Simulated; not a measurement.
# PdO2H2, PBE with spin-orbit coupling: a self-consistent calculation at fixed positions

Program: an electronic-structure code (development build), plane waves with its own PAW datasets. The cell is a known structure type with other elements put in, at an estimated volume. It was generated, and needn't be a real material.

## Input

Lengths are in Å, energies in eV and positions fractional. Keys for the starting density, mixing and convergence are left out.

```yaml
crystal:
  lattice:
    - [3.212948, 0.0, 0.0]
    - [-1.606474, 2.782496, 0.0]
    - [0.0, 0.0, 4.732902]
  atoms:
    - { symbol: Pd, position: [0.0, 0.0, 0.0], spin: 1, spin_axis: [0.0, 0.0, 1.0] }
    - { symbol: O, position: [0.3333, 0.6667, 0.2153] }
    - { symbol: O, position: [0.6667, 0.3333, 0.7847] }
    - { symbol: H, position: [0.3333, 0.6667, 0.4537] }
    - { symbol: H, position: [0.6667, 0.3333, 0.5463] }
kpoints:
  mp_grid: { grid: [6, 6, 4], shift: [0.0, 0.0, 0.0] }
magnetization:
  noncollinear: true
  spin_orbit: true
scf:
  occupations: { method: fermi_dirac }
hamiltonian:
  pseudopotentials: { kind: paw_fr }
  xc: pbe
basis:
  ecutwfc: 420
```

## Result

- Free energy: -8137.9402 eV per cell, -1627.5880 eV per atom (its zero depends on the PAW datasets)
- Energy extrapolated to zero smearing: -8137.8997 eV per cell
- Valence electrons: 32
- k-points at the start of the run: 47
- Spin: spinor wavefunctions, with every site's spin moment under 0.01 μB

Electrons near each atom are the smooth valence density's integral over a sphere (radii in Å: Pd 1.40, O 0.95, H 0.66). The spheres may overlap, only waves up to 11 Å⁻¹ are summed, and the values aren't ionic charges.

| Atom | Electrons |
|---|---|
| Pd 1 | 17.50 |
| O 2 | 5.70 |
| O 3 | 5.70 |
| H 4 | 0.74 |
| H 5 | 0.74 |

Long-wave Fourier components of the smooth valence density, as its integral over the cell times exp(-iG·r), in electrons:

| h k l | d, Å | Re | Im |
|---|---|---|---|
| 0 0 1 | 4.733 | 15.7 | 0.00 |
| 0 1 0 | 2.783 | 6.27 | 0.00 |
| 1 0 0 | 2.783 | 6.27 | 0.00 |
| 1 -1 0 | 2.783 | 6.27 | 0.00 |
| 0 1 1 | 2.399 | 15.5 | 0.00 |
| 0 1 -1 | 2.399 | 2.57 | 0.00 |
| 1 0 1 | 2.399 | 2.57 | 0.00 |
| 1 0 -1 | 2.399 | 15.5 | 0.00 |
| 1 -1 1 | 2.399 | 15.5 | 0.00 |
| 1 -1 -1 | 2.399 | 2.57 | 0.00 |
| 0 0 2 | 2.366 | 3.22 | 0.00 |
| 0 1 2 | 1.803 | 9.91 | 0.00 |
| 0 1 -2 | 1.803 | 6.82 | 0.00 |
| 1 0 2 | 1.803 | 6.82 | 0.00 |

This state isn't known to be the ground state.
